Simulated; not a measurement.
# AuRu2, a composed functional: a self-consistent calculation at fixed positions

Program: an electronic-structure code (development build), plane waves with its own PAW datasets. The cell is a known structure type with other elements put in, at an estimated volume. It was generated, and needn't be a real material.

## Input

Lengths are in Å, energies in eV and positions fractional. Keys for the starting density, mixing and convergence are left out.

```yaml
crystal:
  lattice:
    - [0.0, 2.9719753, 2.9719753]
    - [2.9719753, 0.0, 2.9719753]
    - [2.9719753, 2.9719753, 0.0]
  atoms:
    - { symbol: Au, position: [0.0, 0.0, 0.0] }
    - { symbol: Ru, position: [0.25, 0.25, 0.25] }
    - { symbol: Ru, position: [0.75, 0.75, 0.75] }
kpoints:
  mp_grid: { grid: [5, 5, 5], shift: [0.0, 0.0, 0.0] }
magnetization:
  spin_polarized: false
scf:
  occupations: { method: fermi_dirac }
  lower_state_search: "off"
hamiltonian:
  pseudopotentials: { kind: paw }
  xc: { exchange: r2scan, correlation: pbesol }
basis:
  ecutwfc: 500
```

## Result

- Free energy: -24970.3787 eV per cell, -8323.4596 eV per atom (its zero depends on the PAW datasets)
- Energy extrapolated to zero smearing: -24970.3139 eV per cell
- Valence electrons: 51
- k-points at the start of the run: 10
- Spin: not polarised

Electrons near each atom are the smooth valence density's integral over a sphere (radii in Å: Au 1.40, Ru 1.40). The spheres may overlap, only waves up to 11 Å⁻¹ are summed, and the values aren't ionic charges.

| Atom | Electrons |
|---|---|
| Au 1 | 18.37 |
| Ru 2 | 15.09 |
| Ru 3 | 15.09 |

Long-wave Fourier components of the smooth valence density, as its integral over the cell times exp(-iG·r), in electrons:

| h k l | d, Å | Re | Im |
|---|---|---|---|
| 0 0 1 | 3.432 | 12.9 | 0.00 |
| 0 1 0 | 3.432 | 12.9 | 0.00 |
| 1 0 0 | 3.432 | 12.9 | 0.00 |
| 1 1 1 | 3.432 | 12.9 | 0.00 |
| 0 1 1 | 2.972 | -7.49 | 0.00 |
| 1 0 1 | 2.972 | -7.49 | 0.00 |
| 1 1 0 | 2.972 | -7.49 | 0.00 |
| 0 1 -1 | 2.102 | 20.2 | 0.00 |
| 1 0 -1 | 2.102 | 20.2 | 0.00 |
| 1 1 2 | 2.102 | 20.2 | 0.00 |
| 1 2 1 | 2.102 | 20.2 | 0.00 |
| 1 -1 0 | 2.102 | 20.2 | 0.00 |
| 2 1 1 | 2.102 | 20.2 | 0.00 |
| 0 1 2 | 1.792 | 5.64 | 0.00 |

This state isn't known to be the ground state.
